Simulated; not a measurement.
# Si2Se4, PBE: a self-consistent calculation at fixed positions

Program: an electronic-structure code (development build), plane waves with its own PAW datasets. The cell is strained, with displaced atoms. It was generated, and needn't be a real material.

## Input

Lengths are in Å, energies in eV and positions fractional. Keys for the starting density, mixing and convergence are left out.

```yaml
crystal:
  lattice:
    - [0.025368, -0.137618, 5.647518]
    - [4.616272, -3.118231, 2.915257]
    - [4.456318, 2.901273, -2.873336]
  atoms:
    - { symbol: Si, position: [0.247765, 0.002556, 0.001127] }
    - { symbol: Si, position: [0.743154, 0.996186, 0.993999] }
    - { symbol: Se, position: [0.206293, 0.915506, 0.343323] }
    - { symbol: Se, position: [0.759546, 0.099049, 0.656191] }
    - { symbol: Se, position: [0.291509, 0.326855, 0.9033] }
    - { symbol: Se, position: [0.712225, 0.6823, 0.08735] }
kpoints:
  mp_grid: { grid: [5, 4, 4], shift: [0.5, 0.5, 0.5] }
magnetization:
  spin_polarized: false
scf:
  occupations: { method: gaussian, width: 0.0164 }
  lower_state_search: "off"
hamiltonian:
  pseudopotentials: { kind: paw }
  xc: pbe
basis:
  ecutwfc: 420
```

## Result

- Free energy: -23149.3774 eV per cell, -3858.2296 eV per atom (its zero depends on the PAW datasets)
- Energy extrapolated to zero smearing: -23149.3774 eV per cell
- Valence electrons: 72
- k-points at the start of the run: 40
- Spin: not polarised

Electrons near each atom are the smooth valence density's integral over a sphere (radii in Å: Si 1.40, Se 1.40). The spheres may overlap, only waves up to 11 Å⁻¹ are summed, and the values aren't ionic charges.

| Atom | Electrons |
|---|---|
| Si 1 | 4.07 |
| Si 2 | 4.48 |
| Se 3 | 15.28 |
| Se 4 | 15.32 |
| Se 5 | 15.34 |
| Se 6 | 15.40 |

Long-wave Fourier components of the smooth valence density, as its integral over the cell times exp(-iG·r), in electrons:

| h k l | d, Å | Re | Im |
|---|---|---|---|
| 0 1 0 | 5.036 | 15.8 | -0.70 |
| 0 0 1 | 4.827 | 12.3 | 0.72 |
| 1 1 0 | 4.806 | -2.49 | 1.98 |
| 1 0 -1 | 4.774 | -0.28 | 2.91 |
| 0 1 1 | 4.532 | 7.49 | 0.07 |
| 1 1 -1 | 4.170 | -1.29 | 0.91 |
| 1 0 0 | 3.974 | -2.10 | 0.56 |
| 1 2 0 | 3.129 | 42.0 | -1.04 |
| 1 -1 -1 | 3.028 | 41.8 | 3.02 |
| 1 0 -2 | 3.011 | -42.7 | -0.67 |
| 1 1 1 | 2.950 | -42.8 | -1.09 |
| 0 1 -1 | 2.936 | -35.9 | 1.95 |
| 2 1 -1 | 2.821 | 40.1 | 1.71 |
| 0 2 1 | 2.739 | -6.97 | -0.39 |

This state isn't known to be the ground state.
